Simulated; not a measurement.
# NdO6, r2SCAN: a self-consistent calculation at fixed positions

Program: an electronic-structure code (development build), plane waves with its own PAW datasets. The system is an isolated atom, molecule or cluster in a periodic box.

## Input

Lengths are in Å, energies in eV and positions fractional. Keys for the starting density, mixing and convergence are left out.

```yaml
crystal:
  lattice:
    - [11.328735, 0.0, 0.0]
    - [0.0, 11.328735, 0.0]
    - [0.0, 0.0, 11.328735]
  atoms:
    - { symbol: Nd, position: [0.5, 0.5, 0.5], spin: 3 }
    - { symbol: O, position: [0.689546541, 0.5, 0.5] }
    - { symbol: O, position: [0.5, 0.689546541, 0.5] }
    - { symbol: O, position: [0.310453459, 0.5, 0.5] }
    - { symbol: O, position: [0.5, 0.310453459, 0.5] }
    - { symbol: O, position: [0.5, 0.5, 0.689546541] }
    - { symbol: O, position: [0.5, 0.5, 0.310453459] }
kpoints:
  mp_grid: { grid: [1, 1, 1], shift: [0.0, 0.0, 0.0] }
magnetization:
  spin_polarized: true
scf:
  occupations: { method: gaussian, width: 0.0207 }
hamiltonian:
  pseudopotentials: { kind: paw }
  xc: r2scan
basis:
  ecutwfc: 500
```

## Result

- Free energy: -10737.7298 eV per cell, -1533.9614 eV per atom (its zero depends on the PAW datasets)
- Energy extrapolated to zero smearing: -10737.7298 eV per cell
- Valence electrons: 50
- k-points at the start of the run: 1 (the crystal's symmetry wasn't imposed)
- Spin: collinear
- Total spin moment of the cell: about -6.0 μB

Electrons near each atom are the smooth valence density's integral over a sphere (radii in Å: Nd 1.40, O 0.95). The spheres may overlap, only waves up to 11 Å⁻¹ are summed, and the values aren't ionic charges. The spin moments are the program's own, from other spheres that don't overlap.

| Atom | Electrons | Spin moment, μB |
|---|---|---|
| Nd 1 | 12.03 | 2.19 |
| O 2 | 5.27 | -1.28 |
| O 3 | 5.27 | -1.28 |
| O 4 | 5.27 | -1.29 |
| O 5 | 5.27 | -1.28 |
| O 6 | 5.27 | -1.28 |
| O 7 | 5.27 | -1.29 |

Long-wave Fourier components of the smooth valence density, as its integral over the cell times exp(-iG·r), in electrons:

| h k l | d, Å | Re | Im |
|---|---|---|---|
| 0 0 1 | 11.329 | -40.8 | 0.00 |
| 0 1 0 | 11.329 | -40.8 | 0.00 |
| 1 0 0 | 11.329 | -40.8 | 0.00 |
| 0 1 1 | 8.011 | 32.0 | 0.00 |
| 0 1 -1 | 8.011 | 32.0 | 0.00 |
| 1 0 1 | 8.011 | 32.0 | 0.00 |
| 1 0 -1 | 8.011 | 32.0 | 0.00 |
| 1 1 0 | 8.011 | 32.0 | 0.00 |
| 1 -1 0 | 8.011 | 32.0 | 0.00 |
| 1 1 1 | 6.541 | -23.8 | 0.00 |
| 1 1 -1 | 6.541 | -23.8 | 0.00 |
| 1 -1 1 | 6.541 | -23.8 | 0.00 |
| 1 -1 -1 | 6.541 | -23.8 | 0.00 |
| 0 0 2 | 5.664 | 24.7 | 0.00 |

This state isn't known to be the ground state.
